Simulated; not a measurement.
# Rh4Sm3Pt7, PBE: a self-consistent calculation at fixed positions

Program: an electronic-structure code (development build), plane waves with its own PAW datasets. The cell is a known structure type with other elements put in, at an estimated volume. It was generated, and needn't be a real material.

## Input

Lengths are in Å, energies in eV and positions fractional. Keys for the starting density, mixing and convergence are left out.

```yaml
crystal:
  lattice:
    - [0.0, 4.027293, 0.0]
    - [7.711239, -2.013647, 0.0]
    - [-1.682129, 2.013647, -7.557943]
  atoms:
    - { symbol: Rh, position: [0.3629, 0.1342, 0.4084] }
    - { symbol: Rh, position: [0.6371, 0.8658, 0.5916] }
    - { symbol: Sm, position: [0.174, 0.6627, 0.3147] }
    - { symbol: Sm, position: [0.826, 0.3373, 0.6853] }
    - { symbol: Sm, position: [0.5, 0.0, 0.0] }
    - { symbol: Pt, position: [0.1703, 0.0656, 0.725] }
    - { symbol: Pt, position: [0.8297, 0.9344, 0.275] }
    - { symbol: Pt, position: [0.37658, 0.60016, 0.847] }
    - { symbol: Pt, position: [0.62342, 0.39984, 0.153] }
    - { symbol: Pt, position: [0.01363, 0.70966, 0.6824] }
    - { symbol: Pt, position: [0.98637, 0.29034, 0.3176] }
    - { symbol: Pt, position: [0.5, 0.5, 0.5] }
    - { symbol: Rh, position: [0.1714, 0.3171, 0.9743] }
    - { symbol: Rh, position: [0.8286, 0.6829, 0.0257] }
kpoints:
  mp_grid: { grid: [5, 3, 3], shift: [0.5, 0.5, 0.5] }
magnetization:
  spin_polarized: false
scf:
  occupations: { method: fermi_dirac, width: 0.0138 }
  lower_state_search: "off"
hamiltonian:
  pseudopotentials: { kind: paw }
  xc: pbe
basis:
  ecutwfc: 420
```

## Result

- Free energy: -137996.7143 eV per cell, -9856.9082 eV per atom (its zero depends on the PAW datasets)
- Energy extrapolated to zero smearing: -137996.6886 eV per cell
- Valence electrons: 242
- k-points at the start of the run: 23
- Spin: not polarised

Electrons near each atom are the smooth valence density's integral over a sphere (radii in Å: Rh 1.40, Sm 1.40, Pt 1.40). The spheres may overlap, only waves up to 11 Å⁻¹ are summed, and the values aren't ionic charges.

| Atom | Electrons |
|---|---|
| Rh 1 | 16.48 |
| Rh 2 | 16.48 |
| Sm 3 | 13.94 |
| Sm 4 | 13.94 |
| Sm 5 | 13.74 |
| Pt 6 | 17.23 |
| Pt 7 | 17.23 |
| Pt 8 | 17.39 |
| Pt 9 | 17.39 |
| Pt 10 | 17.36 |
| Pt 11 | 17.36 |
| Pt 12 | 17.26 |
| Rh 13 | 16.64 |
| Rh 14 | 16.64 |

Long-wave Fourier components of the smooth valence density, as its integral over the cell times exp(-iG·r), in electrons:

| h k l | d, Å | Re | Im |
|---|---|---|---|
| 0 0 1 | 7.558 | -8.80 | 0.00 |
| 0 1 0 | 7.527 | -13.8 | 0.00 |
| 0 1 -1 | 6.028 | 7.18 | 0.00 |
| 0 1 1 | 4.834 | -26.3 | 0.00 |
| 1 0 0 | 3.820 | 1.55 | 0.00 |
| 1 -1 1 | 3.820 | 1.55 | 0.00 |
| 0 0 2 | 3.779 | -7.57 | 0.00 |
| 0 2 0 | 3.764 | -2.86 | 0.00 |
| 1 0 1 | 3.718 | 16.1 | 0.00 |
| 1 -1 0 | 3.718 | 16.1 | 0.00 |
| 0 1 -2 | 3.716 | -21.4 | 0.00 |
| 0 2 -1 | 3.705 | -17.9 | 0.00 |
| 1 0 -1 | 3.167 | -12.4 | 0.00 |
| 1 -1 2 | 3.167 | -12.4 | 0.00 |

This state isn't known to be the ground state.
